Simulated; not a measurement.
# Bi2Os4O8Li2, PBE: a self-consistent calculation at fixed positions

Program: an electronic-structure code (development build), plane waves with its own PAW datasets. The cell is a known structure type with other elements put in, then strained and with its atoms displaced. It was generated, and needn't be a real material.

## Input

Lengths are in Å, energies in eV and positions fractional. Keys for the starting density, mixing and convergence are left out.

```yaml
crystal:
  lattice:
    - [6.923621, 0.112842, -0.021343]
    - [0.112842, 7.061132, 0.011364]
    - [-0.013452, 0.007162, 4.406475]
  atoms:
    - { symbol: Bi, position: [0.237811, 0.230531, 0.487411] }
    - { symbol: Bi, position: [0.751744, 0.739483, 0.486341] }
    - { symbol: Os, position: [0.007449, 0.010195, 0.947877] }
    - { symbol: Os, position: [0.513663, 0.0046, 0.009995] }
    - { symbol: Os, position: [0.480338, 0.482893, 0.972474] }
    - { symbol: Os, position: [0.02362, 0.470042, 0.99634] }
    - { symbol: O, position: [0.239122, 0.003717, 0.242372] }
    - { symbol: O, position: [0.524955, 0.237304, 0.24923] }
    - { symbol: O, position: [0.229614, 0.514953, 0.203063] }
    - { symbol: O, position: [0.994363, 0.220811, 0.240205] }
    - { symbol: O, position: [0.763247, 0.013141, 0.782031] }
    - { symbol: O, position: [0.022087, 0.759806, 0.702365] }
    - { symbol: O, position: [0.74909, 0.470339, 0.751339] }
    - { symbol: O, position: [0.50552, 0.706786, 0.709498] }
    - { symbol: Li, position: [0.73841, 0.255018, 0.539052] }
    - { symbol: Li, position: [0.241223, 0.726186, 0.56679] }
kpoints:
  mp_grid: { grid: [3, 3, 4], shift: [0.0, 0.5, 0.5] }
magnetization:
  spin_polarized: false
scf:
  occupations: { method: fermi_dirac }
  lower_state_search: "off"
hamiltonian:
  pseudopotentials: { kind: paw }
  xc: pbe
basis:
  ecutwfc: 420
```

## Result

- Free energy: -75265.8442 eV per cell, -4704.1153 eV per atom (its zero depends on the PAW datasets)
- Energy extrapolated to zero smearing: -75265.6200 eV per cell
- Valence electrons: 148
- k-points at the start of the run: 18
- Spin: not polarised

Electrons near each atom are the smooth valence density's integral over a sphere (radii in Å: Bi 1.40, Os 1.40, O 0.95, Li 1.40). The spheres may overlap, only waves up to 11 Å⁻¹ are summed, and the values aren't ionic charges.

| Atom | Electrons |
|---|---|
| Bi 1 | 13.21 |
| Bi 2 | 13.01 |
| Os 3 | 15.26 |
| Os 4 | 14.81 |
| Os 5 | 14.89 |
| Os 6 | 15.26 |
| O 7 | 5.80 |
| O 8 | 5.71 |
| O 9 | 5.90 |
| O 10 | 5.82 |
| O 11 | 5.81 |
| O 12 | 5.73 |
| O 13 | 5.70 |
| O 14 | 5.77 |
| Li 15 | 3.72 |
| Li 16 | 4.10 |

Long-wave Fourier components of the smooth valence density, as its integral over the cell times exp(-iG·r), in electrons:

| h k l | d, Å | Re | Im |
|---|---|---|---|
| 0 1 0 | 7.058 | 0.95 | -6.69 |
| 1 0 0 | 6.921 | 2.59 | -2.73 |
| 1 1 0 | 5.023 | -12.3 | 0.26 |
| 1 -1 0 | 4.864 | 17.6 | 3.60 |
| 0 0 1 | 4.406 | 21.8 | 5.06 |
| 0 1 1 | 3.744 | -17.2 | -9.10 |
| 0 1 -1 | 3.732 | 16.6 | -4.87 |
| 1 0 -1 | 3.728 | 15.7 | -4.84 |
| 1 0 1 | 3.707 | -17.4 | -1.15 |
| 0 2 0 | 3.529 | 19.2 | -4.24 |
| 2 0 0 | 3.460 | 18.2 | -8.84 |
| 1 1 -1 | 3.316 | 12.3 | -4.91 |
| 1 1 1 | 3.309 | 11.6 | 15.2 |
| 1 -1 -1 | 3.276 | -13.5 | 3.92 |

This state isn't known to be the ground state.
